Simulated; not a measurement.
# NiSn3N, a composed functional: a self-consistent calculation at fixed positions

Program: an electronic-structure code (development build), plane waves with its own PAW datasets. The cell is a known structure type with other elements put in, then strained and with its atoms displaced. It was generated, and needn't be a real material.

## Input

Lengths are in Å, energies in eV and positions fractional. Keys for the starting density, mixing and convergence are left out.

```yaml
crystal:
  lattice:
    - [4.695492, -0.054124, 0.141474]
    - [-0.054124, 4.405981, -0.0508]
    - [0.141474, -0.0508, 4.404358]
  atoms:
    - { symbol: Ni, position: [0.008506, 0.033471, 0.047836], spin: 2.0 }
    - { symbol: Sn, position: [0.979348, 0.549252, 0.526323] }
    - { symbol: Sn, position: [0.501387, 0.953165, 0.519456] }
    - { symbol: Sn, position: [0.513984, 0.51125, 0.943482] }
    - { symbol: "N", position: [0.516447, 0.484713, 0.500078] }
kpoints:
  mp_grid: { grid: [2, 2, 3], shift: [0, 0, 0] }
magnetization:
  spin_polarized: true
scf:
  occupations: { method: fermi_dirac, width: 0.0184 }
hamiltonian:
  pseudopotentials: { kind: paw }
  xc:
    exchange: pbe
    correlation: pbe
    exx: [{ coeff: 0.215, omega: 0.499 }, { coeff: 0.116 }]
basis:
  ecutwfc: 420
```

## Result

The hybrid ran on the mesh above. Its free energy and density were then corrected to a 4×4×4 mesh, by adding the change that a PBE run showed between the two meshes.

- Free energy: -24298.4234 eV per cell, -4859.6847 eV per atom (its zero depends on the PAW datasets)
- Valence electrons: 65
- k-points at the start of the run: 8
- Spin: collinear, with every site's spin moment under 0.01 μB

Electrons near each atom are the smooth valence density's integral over a sphere (radii in Å: Ni 1.38, Sn 1.40, N 1.02). The spheres may overlap, only waves up to 11 Å⁻¹ are summed, and the values aren't ionic charges.

| Atom | Electrons |
|---|---|
| Ni 1 | 17.21 |
| Sn 2 | 12.31 |
| Sn 3 | 12.41 |
| Sn 4 | 12.55 |
| N 5 | 5.08 |

Long-wave Fourier components of the smooth valence density, as its integral over the cell times exp(-iG·r), in electrons:

| h k l | d, Å | Re | Im |
|---|---|---|---|
| 1 0 0 | 4.688 | 0.81 | 2.02 |
| 0 1 0 | 4.404 | 0.73 | 3.30 |
| 0 0 1 | 4.397 | -0.08 | 1.97 |
| 1 0 1 | 3.311 | 8.46 | -8.47 |
| 1 -1 0 | 3.247 | 10.1 | 0.25 |
| 1 1 0 | 3.174 | 8.99 | -5.88 |
| 0 1 -1 | 3.147 | 10.4 | 0.46 |
| 1 0 -1 | 3.113 | 9.73 | 5.15 |
| 0 1 1 | 3.078 | 6.75 | -13.9 |
| 1 -1 1 | 2.689 | 30.3 | 0.14 |
| 1 1 1 | 2.606 | 28.3 | -6.68 |
| 1 1 -1 | 2.542 | 28.8 | -0.26 |
| 1 -1 -1 | 2.541 | 27.2 | 6.31 |
| 2 0 0 | 2.344 | 33.2 | -1.42 |

This state isn't known to be the ground state.
